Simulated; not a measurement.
# NiSe4PtCu2, a composed functional: a self-consistent calculation at fixed positions

Program: an electronic-structure code (development build), plane waves with its own PAW datasets. The cell is a known structure type with other elements put in, then strained and with its atoms displaced. It was generated, and needn't be a real material.

## Input

Lengths are in Å, energies in eV and positions fractional. Keys for the starting density, mixing and convergence are left out.

```yaml
crystal:
  lattice:
    - [0.049713, 5.592608, 0.009987]
    - [5.666397, 0.049713, 0.039792]
    - [2.818335, 2.811191, -5.681805]
  atoms:
    - { symbol: Ni, position: [0.998, 0.986775, 0.018358], spin: 2.0 }
    - { symbol: Se, position: [0.378998, 0.408366, 0.715626] }
    - { symbol: Se, position: [0.613943, 0.097634, 0.241673] }
    - { symbol: Se, position: [0.936118, 0.864047, 0.730408] }
    - { symbol: Se, position: [0.136901, 0.622493, 0.252678] }
    - { symbol: Pt, position: [0.478372, 0.505817, 0.009284] }
    - { symbol: Cu, position: [0.732764, 0.246564, 0.494502], spin: 1.0 }
    - { symbol: Cu, position: [0.23253, 0.759461, 0.520005], spin: 1.0 }
kpoints:
  mp_grid: { grid: [4, 4, 3], shift: [0.0, 0.0, 0.0] }
magnetization:
  spin_polarized: true
scf:
  occupations: { method: fermi_dirac }
hamiltonian:
  pseudopotentials: { kind: paw }
  xc:
    exchange: { pbe: { weight: 1.0, kappa: 1.228, mu: 0.1297 } }
    correlation: pbe
basis:
  ecutwfc: 420
```

## Result

- Free energy: -53051.2782 eV per cell, -6631.4098 eV per atom (its zero depends on the PAW datasets)
- Energy extrapolated to zero smearing: -53051.1515 eV per cell
- Valence electrons: 138
- k-points at the start of the run: 26
- Spin: collinear, with every site's spin moment under 0.01 μB

Electrons near each atom are the smooth valence density's integral over a sphere (radii in Å: Ni 1.38, Se 1.40, Pt 1.40, Cu 1.40). The spheres may overlap, only waves up to 11 Å⁻¹ are summed, and the values aren't ionic charges.

| Atom | Electrons |
|---|---|
| Ni 1 | 17.38 |
| Se 2 | 15.03 |
| Se 3 | 15.03 |
| Se 4 | 15.33 |
| Se 5 | 15.19 |
| Pt 6 | 16.91 |
| Cu 7 | 18.32 |
| Cu 8 | 19.20 |

Long-wave Fourier components of the smooth valence density, as its integral over the cell times exp(-iG·r), in electrons:

| h k l | d, Å | Re | Im |
|---|---|---|---|
| 0 0 1 | 5.706 | -7.20 | -1.61 |
| 0 1 0 | 5.103 | 1.44 | 6.38 |
| 0 1 1 | 5.046 | -2.01 | -2.72 |
| 1 0 0 | 5.028 | 2.70 | -7.25 |
| 1 0 1 | 5.015 | 6.31 | 3.58 |
| 1 1 1 | 4.015 | -3.94 | 4.19 |
| 1 -1 0 | 3.945 | -5.11 | -3.66 |
| 1 1 0 | 3.303 | 59.9 | 49.9 |
| 1 1 2 | 3.265 | 59.2 | -46.7 |
| 1 -1 1 | 3.256 | 56.3 | 45.1 |
| 1 -1 -1 | 3.234 | 45.4 | -34.8 |
| 0 1 -1 | 3.179 | 6.30 | 5.32 |
| 1 0 -1 | 3.150 | -1.85 | -2.62 |
| 1 0 2 | 3.140 | -5.09 | 2.62 |

This state isn't known to be the ground state.
